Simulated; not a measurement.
# O6Er2SbBi, PBE: a self-consistent calculation at fixed positions

Program: an electronic-structure code (development build), plane waves with its own PAW datasets. The cell is a known structure type with other elements put in, then strained and with its atoms displaced. It was generated, and needn't be a real material.

## Input

Lengths are in Å, energies in eV and positions fractional. Keys for the starting density, mixing and convergence are left out.

```yaml
crystal:
  lattice:
    - [5.840682, 0.024759, 0.008073]
    - [2.926094, 4.966244, 0.143003]
    - [2.918355, 1.788787, 4.611039]
  atoms:
    - { symbol: O, position: [0.212832, 0.336153, 0.708218], spin: 0.0 }
    - { symbol: O, position: [0.699976, 0.22327, 0.307615], spin: 0.0 }
    - { symbol: O, position: [0.308499, 0.714984, 0.230714], spin: 0.0 }
    - { symbol: O, position: [0.760486, 0.701463, 0.267855], spin: 0.0 }
    - { symbol: O, position: [0.317947, 0.77771, 0.696033], spin: 0.0 }
    - { symbol: O, position: [0.706375, 0.279978, 0.746079], spin: 0.0 }
    - { symbol: Er, position: [0.264729, 0.241713, 0.244794], spin: 3.0 }
    - { symbol: Er, position: [0.759521, 0.753365, 0.768304], spin: -3.0 }
    - { symbol: Sb, position: [0.511613, 0.480389, 0.462622], spin: 0.0 }
    - { symbol: Bi, position: [0.019522, 0.999361, 0.99454], spin: 0.0 }
kpoints:
  mp_grid: { grid: [4, 4, 4], shift: [0.0, 0.0, 0.0] }
magnetization:
  spin_polarized: true
scf:
  occupations: { method: tetrahedron }
hamiltonian:
  pseudopotentials: { kind: paw }
  xc: pbe
basis:
  ecutwfc: 420
```

## Result

- Free energy: -46458.6218 eV per cell, -4645.8622 eV per atom (its zero depends on the PAW datasets)
- Valence electrons: 110
- k-points at the start of the run: 36
- Spin: collinear
- Total spin moment of the cell: about 0.0 μB

Electrons near each atom are the smooth valence density's integral over a sphere (radii in Å: O 0.95, Er 1.40, Sb 1.40, Bi 1.40). The spheres may overlap, only waves up to 11 Å⁻¹ are summed, and the values aren't ionic charges. The spin moments are the program's own, from other spheres that don't overlap.

| Atom | Electrons | Spin moment, μB |
|---|---|---|
| O 1 | 5.86 | 0.00 |
| O 2 | 5.94 | 0.00 |
| O 3 | 5.96 | 0.00 |
| O 4 | 5.77 | 0.00 |
| O 5 | 5.68 | 0.00 |
| O 6 | 5.74 | 0.00 |
| Er 7 | 19.93 | 2.09 |
| Er 8 | 19.96 | -2.10 |
| Sb 9 | 15.37 | 0.00 |
| Bi 10 | 13.11 | 0.00 |

Long-wave Fourier components of the smooth valence density, as its integral over the cell times exp(-iG·r), in electrons:

| h k l | d, Å | Re | Im |
|---|---|---|---|
| 1 1 1 | 4.775 | -2.96 | -3.92 |
| 1 0 0 | 4.753 | -6.83 | 0.09 |
| 0 1 0 | 4.572 | -3.78 | -0.81 |
| 0 0 1 | 4.555 | -2.68 | -2.36 |
| 0 1 1 | 4.118 | -3.83 | 5.65 |
| 1 1 0 | 4.003 | -4.11 | 0.89 |
| 1 0 1 | 3.992 | -3.11 | 5.39 |
| 2 1 1 | 2.920 | 34.5 | -6.89 |
| 1 2 1 | 2.879 | 36.3 | 2.03 |
| 1 1 2 | 2.867 | 33.8 | 0.53 |
| 1 -1 0 | 2.866 | 35.0 | -2.72 |
| 1 0 -1 | 2.861 | 36.4 | -5.46 |
| 0 1 -1 | 2.741 | 34.9 | 2.35 |
| 1 2 2 | 2.489 | 4.33 | -5.31 |

This state isn't known to be the ground state. An open f shell has many self-consistent states, and a run often ends in a higher one.
